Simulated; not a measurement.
# AgTb, a composed functional: a self-consistent calculation at fixed positions

Program: an electronic-structure code (development build), plane waves with its own PAW datasets. The cell matches entry 1509552 of the Crystallography Open Database, at 1.027 times its volume per atom.

## Input

Lengths are in Å, energies in eV and positions fractional. Keys for the starting density, mixing and convergence are left out.

```yaml
crystal:
  lattice:
    - [3.65705162, 0.0, 0.0]
    - [0.0, 3.65705162, 0.0]
    - [0.0, 0.0, 3.65705162]
  atoms:
    - { symbol: Ag, position: [0.0, 0.0, 0.0], spin: 0.0 }
    - { symbol: Tb, position: [0.5, 0.5, 0.5], spin: 6.0 }
kpoints:
  mp_grid: { grid: [5, 5, 5], shift: [0, 0, 0] }
magnetization:
  spin_polarized: true
scf:
  occupations: { method: fermi_dirac }
hamiltonian:
  pseudopotentials: { kind: paw }
  xc: { preset: r2scan0, exx: 0.4 }
basis:
  ecutwfc: 500
```

## Result

- Free energy: -17556.4509 eV per cell, -8778.2254 eV per atom (its zero depends on the PAW datasets)
- Energy extrapolated to zero smearing: -17556.4496 eV per cell
- Valence electrons: 38
- k-points at the start of the run: 10
- Spin: collinear
- Total spin moment of the cell: about 6.1 μB

Electrons near each atom are the smooth valence density's integral over a sphere (radii in Å: Ag 1.40, Tb 1.40). The spheres may overlap, only waves up to 11 Å⁻¹ are summed, and the values aren't ionic charges. The spin moments are the program's own, from other spheres that don't overlap.

| Atom | Electrons | Spin moment, μB |
|---|---|---|
| Ag 1 | 18.21 | -0.02 |
| Tb 2 | 16.52 | 6.07 |

Long-wave Fourier components of the smooth valence density, as its integral over the cell times exp(-iG·r), in electrons:

| h k l | d, Å | Re | Im |
|---|---|---|---|
| 0 0 1 | 3.657 | 1.35 | 0.00 |
| 0 1 0 | 3.657 | 1.35 | 0.00 |
| 1 0 0 | 3.657 | 1.35 | 0.00 |
| 0 1 1 | 2.586 | 21.2 | 0.00 |
| 0 1 -1 | 2.586 | 21.2 | 0.00 |
| 1 0 1 | 2.586 | 21.2 | 0.00 |
| 1 0 -1 | 2.586 | 21.2 | 0.00 |
| 1 1 0 | 2.586 | 21.2 | 0.00 |
| 1 -1 0 | 2.586 | 21.2 | 0.00 |
| 1 1 1 | 2.111 | 0.63 | 0.00 |
| 1 1 -1 | 2.111 | 0.65 | 0.00 |
| 1 -1 1 | 2.111 | 0.65 | 0.00 |
| 1 -1 -1 | 2.111 | 0.65 | 0.00 |
| 0 0 2 | 1.829 | 14.0 | 0.00 |

This state isn't known to be the ground state. A hybrid can settle in a wrong state on a partly filled d or f shell, so these values are doubtful.
